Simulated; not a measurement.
# K2LiAlF6, PBE: a self-consistent calculation at fixed positions

Program: an electronic-structure code (development build), plane waves with its own PAW datasets. The cell matches entry 6000427 of the Crystallography Open Database, at 0.978 times its volume per atom.

## Input

Lengths are in Å, energies in eV and positions fractional. Keys for the starting density, mixing and convergence are left out.

```yaml
crystal:
  lattice:
    - [0.0, 3.892335, 3.892335]
    - [3.892335, 0.0, 3.892335]
    - [3.892335, 3.892335, 0.0]
  atoms:
    - { symbol: K, position: [0.25, 0.25, 0.25] }
    - { symbol: K, position: [0.75, 0.75, 0.75] }
    - { symbol: Li, position: [0.5, 0.5, 0.5] }
    - { symbol: Al, position: [0.0, 0.0, 0.0] }
    - { symbol: F, position: [0.7689, 0.2311, 0.2311] }
    - { symbol: F, position: [0.2311, 0.7689, 0.2311] }
    - { symbol: F, position: [0.2311, 0.7689, 0.7689] }
    - { symbol: F, position: [0.7689, 0.2311, 0.7689] }
    - { symbol: F, position: [0.2311, 0.2311, 0.7689] }
    - { symbol: F, position: [0.7689, 0.7689, 0.2311] }
kpoints:
  mp_grid: { grid: [4, 4, 4], shift: [0.0, 0.0, 0.0] }
magnetization:
  spin_polarized: false
scf:
  occupations: { method: gaussian, width: 0.049 }
  lower_state_search: "off"
hamiltonian:
  pseudopotentials: { kind: paw }
  xc: pbe
basis:
  ecutwfc: 420
```

## Result

- Free energy: -8683.1153 eV per cell, -868.3115 eV per atom (its zero depends on the PAW datasets)
- Energy extrapolated to zero smearing: -8683.1153 eV per cell
- Valence electrons: 66
- k-points at the start of the run: 8
- Spin: not polarised

Electrons near each atom are the smooth valence density's integral over a sphere (radii in Å: K 1.40, Li 1.40, Al 1.40, F 0.96). The spheres may overlap, only waves up to 11 Å⁻¹ are summed, and the values aren't ionic charges.

| Atom | Electrons |
|---|---|
| K 1 | 7.89 |
| K 2 | 7.89 |
| Li 3 | 3.09 |
| Al 4 | 4.93 |
| F 5 | 6.79 |
| F 6 | 6.79 |
| F 7 | 6.79 |
| F 8 | 6.79 |
| F 9 | 6.79 |
| F 10 | 6.79 |

Long-wave Fourier components of the smooth valence density, as its integral over the cell times exp(-iG·r), in electrons:

| h k l | d, Å | Re | Im |
|---|---|---|---|
| 0 0 1 | 4.495 | 3.55 | 0.00 |
| 0 1 0 | 4.495 | 3.55 | 0.00 |
| 1 0 0 | 4.495 | 3.55 | 0.00 |
| 1 1 1 | 4.495 | 3.55 | 0.00 |
| 0 1 1 | 3.892 | 3.30 | 0.00 |
| 1 0 1 | 3.892 | 3.30 | 0.00 |
| 1 1 0 | 3.892 | 3.30 | 0.00 |
| 1 2 1 | 2.752 | 1.39 | 0.00 |
| 2 1 1 | 2.752 | 1.39 | 0.00 |
| 0 1 -1 | 2.752 | 1.39 | 0.00 |
| 1 0 -1 | 2.752 | 1.39 | 0.00 |
| 1 1 2 | 2.752 | 1.39 | 0.00 |
| 1 -1 0 | 2.752 | 1.39 | 0.00 |
| 0 1 2 | 2.347 | -2.61 | 0.00 |

This state isn't known to be the ground state.
